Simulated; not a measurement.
# Bi4O8, r2SCAN: a self-consistent calculation at fixed positions

Program: an electronic-structure code (development build), plane waves with its own PAW datasets. The cell is strained, with displaced atoms. It was generated, and needn't be a real material.

## Input

Lengths are in Å, energies in eV and positions fractional. Keys for the starting density, mixing and convergence are left out.

```yaml
crystal:
  lattice:
    - [11.061887, -0.040242, 0.120212]
    - [-0.011797, 3.304158, 0.006037]
    - [-1.134752, 0.017182, 7.01995]
  atoms:
    - { symbol: Bi, position: [0.097055, 0.210932, 0.409621] }
    - { symbol: Bi, position: [0.907974, 0.722384, 0.613877] }
    - { symbol: Bi, position: [0.622976, 0.243232, 0.635535] }
    - { symbol: Bi, position: [0.397972, 0.795049, 0.399927] }
    - { symbol: O, position: [0.526817, 0.193863, 0.37661] }
    - { symbol: O, position: [0.464207, 0.799469, 0.625549] }
    - { symbol: O, position: [0.904781, 0.224988, 0.772864] }
    - { symbol: O, position: [0.102653, 0.681279, 0.224014] }
    - { symbol: O, position: [0.913633, 0.198828, 0.400549] }
    - { symbol: O, position: [0.085944, 0.737498, 0.604199] }
    - { symbol: O, position: [0.278235, 0.295886, 0.441668] }
    - { symbol: O, position: [0.711516, 0.739444, 0.545329] }
kpoints:
  mp_grid: { grid: [2, 5, 3], shift: [0.5, 0.0, 0.0] }
magnetization:
  spin_polarized: false
scf:
  occupations: { method: gaussian, width: 0.0166 }
  lower_state_search: "off"
hamiltonian:
  pseudopotentials: { kind: paw }
  xc: r2scan
basis:
  ecutwfc: 500
```

## Result

- Free energy: -54176.4285 eV per cell, -4514.7024 eV per atom (its zero depends on the PAW datasets)
- Energy extrapolated to zero smearing: -54176.4268 eV per cell
- Valence electrons: 108
- k-points at the start of the run: 15
- Spin: not polarised

Electrons near each atom are the smooth valence density's integral over a sphere (radii in Å: Bi 1.40, O 0.95). The spheres may overlap, only waves up to 11 Å⁻¹ are summed, and the values aren't ionic charges.

| Atom | Electrons |
|---|---|
| Bi 1 | 13.26 |
| Bi 2 | 13.30 |
| Bi 3 | 13.15 |
| Bi 4 | 14.04 |
| O 5 | 5.86 |
| O 6 | 6.09 |
| O 7 | 5.74 |
| O 8 | 5.63 |
| O 9 | 5.72 |
| O 10 | 5.80 |
| O 11 | 5.79 |
| O 12 | 5.82 |

Long-wave Fourier components of the smooth valence density, as its integral over the cell times exp(-iG·r), in electrons:

| h k l | d, Å | Re | Im |
|---|---|---|---|
| 1 0 0 | 10.939 | 7.55 | 0.38 |
| 0 0 1 | 7.032 | -65.7 | 3.30 |
| 1 0 -1 | 6.361 | 25.6 | 0.42 |
| 1 0 1 | 5.551 | -21.7 | 1.72 |
| 2 0 0 | 5.470 | 21.4 | -0.97 |
| 2 0 -1 | 4.667 | -6.85 | -0.34 |
| 2 0 1 | 4.036 | -13.1 | 0.07 |
| 3 0 0 | 3.646 | -0.09 | -1.65 |
| 0 0 2 | 3.516 | 7.54 | -0.81 |
| 1 0 -2 | 3.503 | -22.0 | -1.80 |
| 3 0 -1 | 3.454 | 14.0 | -0.95 |
| 0 1 0 | 3.304 | 4.63 | -0.05 |
| 1 0 2 | 3.211 | 13.3 | -4.34 |
| 2 0 -2 | 3.181 | 4.61 | 0.24 |

This state isn't known to be the ground state.
